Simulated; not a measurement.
# B8Zn2In4, r2SCAN: a self-consistent calculation at fixed positions

Program: an electronic-structure code (development build), plane waves with its own PAW datasets. The cell is a known structure type with other elements put in, at an estimated volume. It was generated, and needn't be a real material.

## Input

Lengths are in Å, energies in eV and positions fractional. Keys for the starting density, mixing and convergence are left out.

```yaml
crystal:
  lattice:
    - [0.0, 4.506215, 4.506215]
    - [4.506215, 0.0, 4.506215]
    - [4.506215, 4.506215, 0.0]
  atoms:
    - { symbol: B, position: [0.383, 0.383, 0.383] }
    - { symbol: B, position: [0.399, 0.867, 0.867] }
    - { symbol: B, position: [0.383, 0.383, 0.851] }
    - { symbol: B, position: [0.867, 0.399, 0.867] }
    - { symbol: B, position: [0.851, 0.383, 0.383] }
    - { symbol: B, position: [0.867, 0.867, 0.867] }
    - { symbol: B, position: [0.383, 0.851, 0.383] }
    - { symbol: B, position: [0.867, 0.867, 0.399] }
    - { symbol: Zn, position: [0.5, 0.5, 0.5] }
    - { symbol: Zn, position: [0.75, 0.75, 0.75] }
    - { symbol: In, position: [0.125, 0.125, 0.125] }
    - { symbol: In, position: [0.625, 0.125, 0.125] }
    - { symbol: In, position: [0.125, 0.125, 0.625] }
    - { symbol: In, position: [0.125, 0.625, 0.125] }
kpoints:
  mp_grid: { grid: [4, 4, 4], shift: [0.0, 0.0, 0.0] }
magnetization:
  spin_polarized: false
scf:
  occupations: { method: gaussian, width: 0.0157 }
  lower_state_search: "off"
hamiltonian:
  pseudopotentials: { kind: paw }
  xc: r2scan
basis:
  ecutwfc: 500
```

## Result

- Free energy: -30325.1736 eV per cell, -2166.0838 eV per atom (its zero depends on the PAW datasets)
- Energy extrapolated to zero smearing: -30325.1723 eV per cell
- Valence electrons: 100
- k-points at the start of the run: 8
- Spin: not polarised

Electrons near each atom are the smooth valence density's integral over a sphere (radii in Å: B 1.15, Zn 1.40, In 1.40). The spheres may overlap, only waves up to 11 Å⁻¹ are summed, and the values aren't ionic charges.

| Atom | Electrons |
|---|---|
| B 1 | 2.77 |
| B 2 | 2.77 |
| B 3 | 2.77 |
| B 4 | 2.77 |
| B 5 | 2.77 |
| B 6 | 2.77 |
| B 7 | 2.77 |
| B 8 | 2.77 |
| Zn 9 | 12.80 |
| Zn 10 | 12.80 |
| In 11 | 11.92 |
| In 12 | 11.92 |
| In 13 | 11.92 |
| In 14 | 11.92 |

Long-wave Fourier components of the smooth valence density, as its integral over the cell times exp(-iG·r), in electrons:

| h k l | d, Å | Re | Im |
|---|---|---|---|
| 0 0 1 | 5.203 | 3.39 | -3.39 |
| 0 1 0 | 5.203 | 3.39 | -3.39 |
| 1 0 0 | 5.203 | 3.39 | -3.39 |
| 1 1 1 | 5.203 | 3.39 | 3.39 |
| 1 2 1 | 3.186 | 17.6 | 0.00 |
| 2 1 1 | 3.186 | 17.6 | 0.00 |
| 0 1 -1 | 3.186 | 17.6 | 0.00 |
| 1 0 -1 | 3.186 | 17.6 | 0.00 |
| 1 1 2 | 3.186 | 17.6 | 0.00 |
| 1 -1 0 | 3.186 | 17.6 | 0.00 |
| 0 1 2 | 2.717 | -17.8 | -17.8 |
| 0 2 1 | 2.717 | -17.8 | -17.8 |
| 1 0 2 | 2.717 | -17.8 | -17.8 |
| 1 1 -1 | 2.717 | -17.8 | 17.8 |

This state isn't known to be the ground state.
